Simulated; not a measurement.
# NiMn, PBE: a self-consistent calculation at fixed positions

Program: an electronic-structure code (development build), plane waves with its own PAW datasets. The cell is a known structure type with other elements put in, at an estimated volume, with no exact symmetry. It was generated, and needn't be a real material.

## Input

Lengths are in Å, energies in eV and positions fractional. Keys for the starting density, mixing and convergence are left out.

```yaml
crystal:
  lattice:
    - [2.89622465, 0.02724609, 0.00933501]
    - [-0.04195932, 2.99937246, -0.04490785]
    - [0.00951545, -0.03187603, 2.89506434]
  atoms:
    - { symbol: Ni, position: [0.015710459, 0.003319142, 0.997462614], spin: 1.35, spin_axis: [0.0, 0.0, 1.0] }
    - { symbol: Mn, position: [0.504040062, 0.525188204, 0.514641522], spin: 3.05, spin_axis: [0.97778, 0.0, 0.20962] }
kpoints:
  mp_grid: { grid: [6, 6, 6], shift: [0.0, 0.5, 0.5] }
magnetization:
  noncollinear: true
  spin_orbit: false
scf:
  occupations: { method: fermi_dirac, width: 0.028 }
hamiltonian:
  pseudopotentials: { kind: paw }
  xc: pbe
basis:
  ecutwfc: 420
```

## Result

The moments were held by a constraint that the input above leaves out: spin_locking {"lock_directions": true}.

- Free energy: -9738.3507 eV per cell, -4869.1754 eV per atom (its zero depends on the PAW datasets)
- Energy extrapolated to zero smearing: -9738.3470 eV per cell
- Valence electrons: 33
- k-points at the start of the run: 108
- Spin: spinor wavefunctions
- Total spin moment of the cell: about (3.5, 0.0, 1.0) μB

Electrons near each atom are the smooth valence density's integral over a sphere (radii in Å: Ni 1.38, Mn 1.40). The spheres may overlap, only waves up to 11 Å⁻¹ are summed, and the values aren't ionic charges. The spin moments are the program's own, under a smooth weight round each atom that overlaps its neighbours', so an atom can show some of a neighbour's spin and they needn't add up to the total.

| Atom | Electrons | Spin moment (x, y, z), μB |
|---|---|---|
| Ni 1 | 17.81 | 0.10, 0.00, 0.23 |
| Mn 2 | 14.51 | 3.24, 0.00, 0.69 |

Long-wave Fourier components of the smooth valence density, as the integral over the cell of the density times exp(-iG·r), in electrons:

| h k l | d, Å | Re | Im |
|---|---|---|---|
| 0 1 0 | 2.999 | 3.38 | 1.36 |
| 1 0 0 | 2.896 | 3.19 | -1.07 |
| 0 0 1 | 2.894 | 3.29 | 1.15 |
| 0 1 -1 | 2.110 | 18.8 | -0.92 |
| 1 -1 0 | 2.088 | 18.5 | 0.19 |
| 1 1 0 | 2.079 | 18.3 | -2.70 |
| 0 1 1 | 2.056 | 18.1 | -1.95 |
| 1 0 1 | 2.054 | 18.3 | -1.78 |
| 1 0 -1 | 2.041 | 18.2 | -0.71 |
| 1 -1 1 | 1.712 | 2.72 | -0.81 |
| 1 1 -1 | 1.699 | 2.67 | -0.64 |
| 1 1 1 | 1.678 | 2.89 | 0.75 |
| 1 -1 -1 | 1.675 | 2.82 | -2.19 |
| 0 2 0 | 1.500 | 12.8 | -1.95 |
